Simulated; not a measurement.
# AuCd2Cu, a composed functional: a self-consistent calculation at fixed positions

Program: an electronic-structure code (development build), plane waves with its own PAW datasets. The cell is a known structure type with other elements put in, then strained and with its atoms displaced. It was generated, and needn't be a real material.

## Input

Lengths are in Å, energies in eV and positions fractional. Keys for the starting density, mixing and convergence are left out.

```yaml
crystal:
  lattice:
    - [0.133706, 3.429199, 3.283169]
    - [3.470331, 0.068967, 3.347908]
    - [3.456054, 3.479661, 0.083244]
  atoms:
    - { symbol: Au, position: [0.015473, 0.994894, 0.000773] }
    - { symbol: Cd, position: [0.267114, 0.242858, 0.229964] }
    - { symbol: Cd, position: [0.747068, 0.747621, 0.737842] }
    - { symbol: Cu, position: [0.509493, 0.496198, 0.477274] }
kpoints:
  mp_grid: { grid: [5, 5, 5], shift: [0.5, 0.5, 0.0] }
magnetization:
  spin_polarized: false
scf:
  occupations: { method: fermi_dirac }
  lower_state_search: "off"
hamiltonian:
  pseudopotentials: { kind: paw }
  xc: { exchange: pbe, correlation: pbe }
basis:
  ecutwfc: 420
```

## Result

- Free energy: -36283.5153 eV per cell, -9070.8788 eV per atom (its zero depends on the PAW datasets)
- Energy extrapolated to zero smearing: -36283.4940 eV per cell
- Valence electrons: 78
- k-points at the start of the run: 63
- Spin: not polarised

Electrons near each atom are the smooth valence density's integral over a sphere (radii in Å: Au 1.40, Cd 1.40, Cu 1.40). The spheres may overlap, only waves up to 11 Å⁻¹ are summed, and the values aren't ionic charges.

| Atom | Electrons |
|---|---|
| Au 1 | 17.79 |
| Cd 2 | 18.70 |
| Cd 3 | 18.72 |
| Cu 4 | 18.22 |

Long-wave Fourier components of the smooth valence density, as its integral over the cell times exp(-iG·r), in electrons:

| h k l | d, Å | Re | Im |
|---|---|---|---|
| 1 1 1 | 3.991 | -1.08 | -2.67 |
| 0 1 0 | 3.887 | -1.48 | 0.08 |
| 0 0 1 | 3.859 | -1.04 | -2.27 |
| 1 0 0 | 3.786 | -3.99 | -0.31 |
| 1 0 1 | 3.418 | -0.81 | -1.70 |
| 0 1 1 | 3.392 | -0.69 | -0.89 |
| 1 1 0 | 3.272 | -0.72 | -0.95 |
| 1 1 2 | 2.451 | 44.6 | 6.80 |
| 1 2 1 | 2.409 | 44.5 | 3.96 |
| 2 1 1 | 2.369 | 43.8 | 0.03 |
| 1 -1 0 | 2.367 | 43.7 | -3.88 |
| 0 1 -1 | 2.358 | 43.7 | -2.76 |
| 1 0 -1 | 2.304 | 42.3 | -6.46 |
| 1 2 2 | 2.087 | -3.50 | -3.44 |

This state isn't known to be the ground state.
